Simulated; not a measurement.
# BrLuO4Bi2, a composed functional: a self-consistent calculation at fixed positions

Program: an electronic-structure code (development build), plane waves with its own PAW datasets. The cell is a known structure type with other elements put in, at an estimated volume. It was generated, and needn't be a real material.

## Input

Lengths are in Å, energies in eV and positions fractional. Keys for the starting density, mixing and convergence are left out.

```yaml
crystal:
  lattice:
    - [3.919115, 0.0, 0.0]
    - [0.0, 3.919115, 0.0]
    - [0.0, 0.0, 9.078175]
  atoms:
    - { symbol: Br, position: [0.0, 0.0, 0.5] }
    - { symbol: Lu, position: [0.0, 0.0, 0.0] }
    - { symbol: O, position: [0.5, 0.0, 0.848] }
    - { symbol: O, position: [0.0, 0.5, 0.848] }
    - { symbol: O, position: [0.5, 0.0, 0.152] }
    - { symbol: O, position: [0.0, 0.5, 0.152] }
    - { symbol: Bi, position: [0.5, 0.5, 0.7193] }
    - { symbol: Bi, position: [0.5, 0.5, 0.2807] }
kpoints:
  mp_grid: { grid: [3, 3, 1], shift: [0, 0, 0] }
magnetization:
  spin_polarized: false
scf:
  occupations: { method: fermi_dirac }
hamiltonian:
  pseudopotentials: { kind: paw }
  xc:
    exchange: pbe
    correlation: pbe
    exx: { coeff: 0.479, omega: 0.208 }
basis:
  ecutwfc: 420
```

## Result

The hybrid ran on the mesh above. Its free energy and density were then corrected to a 5×5×2 mesh, by adding the change that a PBE run showed between the two meshes.

- Free energy: -44600.0372 eV per cell, -5575.0046 eV per atom (its zero depends on the PAW datasets)
- Valence electrons: 86
- k-points at the start of the run: 3
- Spin: not polarised

Electrons near each atom are the smooth valence density's integral over a sphere (radii in Å: Br 1.40, Lu 1.40, O 0.95, Bi 1.40). The spheres may overlap, only waves up to 11 Å⁻¹ are summed, and the values aren't ionic charges.

| Atom | Electrons |
|---|---|
| Br 1 | 6.14 |
| Lu 2 | 22.73 |
| O 3 | 5.73 |
| O 4 | 5.73 |
| O 5 | 5.73 |
| O 6 | 5.73 |
| Bi 7 | 12.59 |
| Bi 8 | 12.59 |

Long-wave Fourier components of the smooth valence density, as its integral over the cell times exp(-iG·r), in electrons:

| h k l | d, Å | Re | Im |
|---|---|---|---|
| 0 0 1 | 9.078 | 25.6 | 0.00 |
| 0 0 2 | 4.539 | -1.79 | 0.00 |
| 0 1 0 | 3.919 | 4.20 | 0.00 |
| 1 0 0 | 3.919 | 4.20 | 0.00 |
| 0 1 1 | 3.598 | 18.7 | 0.00 |
| 0 1 -1 | 3.598 | 18.7 | 0.00 |
| 1 0 1 | 3.598 | 18.7 | 0.00 |
| 1 0 -1 | 3.598 | 18.7 | 0.00 |
| 0 0 3 | 3.026 | 5.32 | 0.00 |
| 0 1 2 | 2.966 | 34.2 | 0.00 |
| 0 1 -2 | 2.966 | 34.2 | 0.00 |
| 1 0 2 | 2.966 | 34.2 | 0.00 |
| 1 0 -2 | 2.966 | 34.2 | 0.00 |
| 1 1 0 | 2.771 | 15.8 | 0.00 |

This state isn't known to be the ground state.
